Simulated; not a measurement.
# Mg2Cd, PBE: a self-consistent calculation at fixed positions

Program: an electronic-structure code (development build), plane waves with its own PAW datasets. The cell is a known structure type with other elements put in, then strained and with its atoms displaced. It was generated, and needn't be a real material.

## Input

Lengths are in Å, energies in eV and positions fractional. Keys for the starting density, mixing and convergence are left out.

```yaml
crystal:
  lattice:
    - [-0.00733, 2.902131, -0.027211]
    - [2.97088, -0.00733, -0.035489]
    - [1.564893, 1.511131, -6.718837]
  atoms:
    - { symbol: Mg, position: [0.309726, 0.32987, 0.378255] }
    - { symbol: Mg, position: [0.70957, 0.650671, 0.633926] }
    - { symbol: Cd, position: [0.965993, 0.059204, 0.988171] }
kpoints:
  mp_grid: { grid: [6, 6, 3], shift: [0.5, 0.0, 0.5] }
magnetization:
  spin_polarized: false
scf:
  occupations: { method: fermi_dirac }
  lower_state_search: "off"
hamiltonian:
  pseudopotentials: { kind: paw }
  xc: pbe
basis:
  ecutwfc: 420
```

## Result

- Free energy: -12101.2790 eV per cell, -4033.7597 eV per atom (its zero depends on the PAW datasets)
- Energy extrapolated to zero smearing: -12101.2591 eV per cell
- Valence electrons: 40
- k-points at the start of the run: 54
- Spin: not polarised

Electrons near each atom are the smooth valence density's integral over a sphere (radii in Å: Mg 1.40, Cd 1.40). The spheres may overlap, only waves up to 11 Å⁻¹ are summed, and the values aren't ionic charges.

| Atom | Electrons |
|---|---|
| Mg 1 | 9.14 |
| Mg 2 | 9.19 |
| Cd 3 | 18.78 |

Long-wave Fourier components of the smooth valence density, as its integral over the cell times exp(-iG·r), in electrons:

| h k l | d, Å | Re | Im |
|---|---|---|---|
| 0 0 1 | 6.685 | 5.53 | 1.85 |
| 0 0 2 | 3.343 | 13.8 | 2.17 |
| 0 1 1 | 2.915 | 9.31 | -3.95 |
| 0 1 0 | 2.885 | 4.81 | -5.22 |
| 1 0 1 | 2.847 | 5.97 | 4.32 |
| 1 0 0 | 2.825 | 8.35 | 3.00 |
| 0 1 2 | 2.500 | 22.5 | -2.74 |
| 1 0 2 | 2.453 | 22.9 | 2.37 |
| 0 1 -1 | 2.444 | 22.7 | -3.68 |
| 1 0 -1 | 2.411 | 22.6 | 1.30 |
| 0 0 3 | 2.228 | 19.1 | 1.26 |
| 1 -1 0 | 2.081 | 19.3 | 3.96 |
| 1 1 1 | 2.070 | 21.2 | -1.25 |
| 0 1 3 | 2.012 | -1.91 | -0.77 |

This state isn't known to be the ground state.
